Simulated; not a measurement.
# TlTiO3, r2SCANh: a self-consistent calculation at fixed positions

Program: an electronic-structure code (development build), plane waves with its own PAW datasets. The cell is a known structure type with other elements put in, at an estimated volume. It was generated, and needn't be a real material.

## Input

Lengths are in Å, energies in eV and positions fractional. Keys for the starting density, mixing and convergence are left out.

```yaml
crystal:
  lattice:
    - [3.83120221, 0.0, 0.0]
    - [0.0, 3.83120221, 0.0]
    - [0.0, 0.0, 4.10268118]
  atoms:
    - { symbol: Tl, position: [0.0, 0.0, 0.0] }
    - { symbol: Ti, position: [0.5, 0.5, 0.54], spin: 1.0 }
    - { symbol: O, position: [0.5, 0.5, 0.118] }
    - { symbol: O, position: [0.5, 0.0, 0.621] }
    - { symbol: O, position: [0.0, 0.5, 0.621] }
kpoints:
  mp_grid: { grid: [3, 3, 3], shift: [0, 0, 0] }
magnetization:
  spin_polarized: true
scf:
  occupations: { method: fermi_dirac }
hamiltonian:
  pseudopotentials: { kind: paw }
  xc: r2scanh
basis:
  ecutwfc: 500
```

## Result

The hybrid ran on the mesh above. Its free energy and density were then corrected to a 5×5×5 mesh, by adding the change that an r2SCAN run showed between the two meshes.

- Free energy: -15669.3377 eV per cell, -3133.8675 eV per atom (its zero depends on the PAW datasets)
- Valence electrons: 43
- k-points at the start of the run: 6
- Spin: collinear
- Total spin moment of the cell: about 0.2 μB

Electrons near each atom are the smooth valence density's integral over a sphere (radii in Å: Tl 1.40, Ti 1.40, O 0.95). The spheres may overlap, only waves up to 11 Å⁻¹ are summed, and the values aren't ionic charges. The spin moments are the program's own, from other spheres that don't overlap.

| Atom | Electrons | Spin moment, μB |
|---|---|---|
| Tl 1 | 11.11 | 0.04 |
| Ti 2 | 12.27 | 0.00 |
| O 3 | 5.74 | 0.04 |
| O 4 | 5.76 | 0.02 |
| O 5 | 5.76 | 0.02 |

Long-wave Fourier components of the smooth valence density, as its integral over the cell times exp(-iG·r), in electrons:

| h k l | d, Å | Re | Im |
|---|---|---|---|
| 0 0 1 | 4.103 | -3.24 | 5.77 |
| 0 1 0 | 3.831 | -4.92 | 0.00 |
| 1 0 0 | 3.831 | -4.92 | 0.00 |
| 0 1 1 | 2.800 | 9.79 | 1.24 |
| 0 1 -1 | 2.800 | 9.79 | -1.24 |
| 1 0 1 | 2.800 | 9.79 | 1.24 |
| 1 0 -1 | 2.800 | 9.79 | -1.24 |
| 1 1 0 | 2.709 | 8.48 | 0.00 |
| 1 -1 0 | 2.709 | 8.48 | 0.00 |
| 1 1 1 | 2.261 | 7.24 | -5.97 |
| 1 1 -1 | 2.261 | 7.24 | 5.97 |
| 1 -1 1 | 2.261 | 7.24 | -5.97 |
| 1 -1 -1 | 2.261 | 7.24 | 5.97 |
| 0 0 2 | 2.051 | 8.95 | -11.9 |

This state isn't known to be the ground state. A hybrid can settle in a wrong state on a partly filled d or f shell, so these values are doubtful.
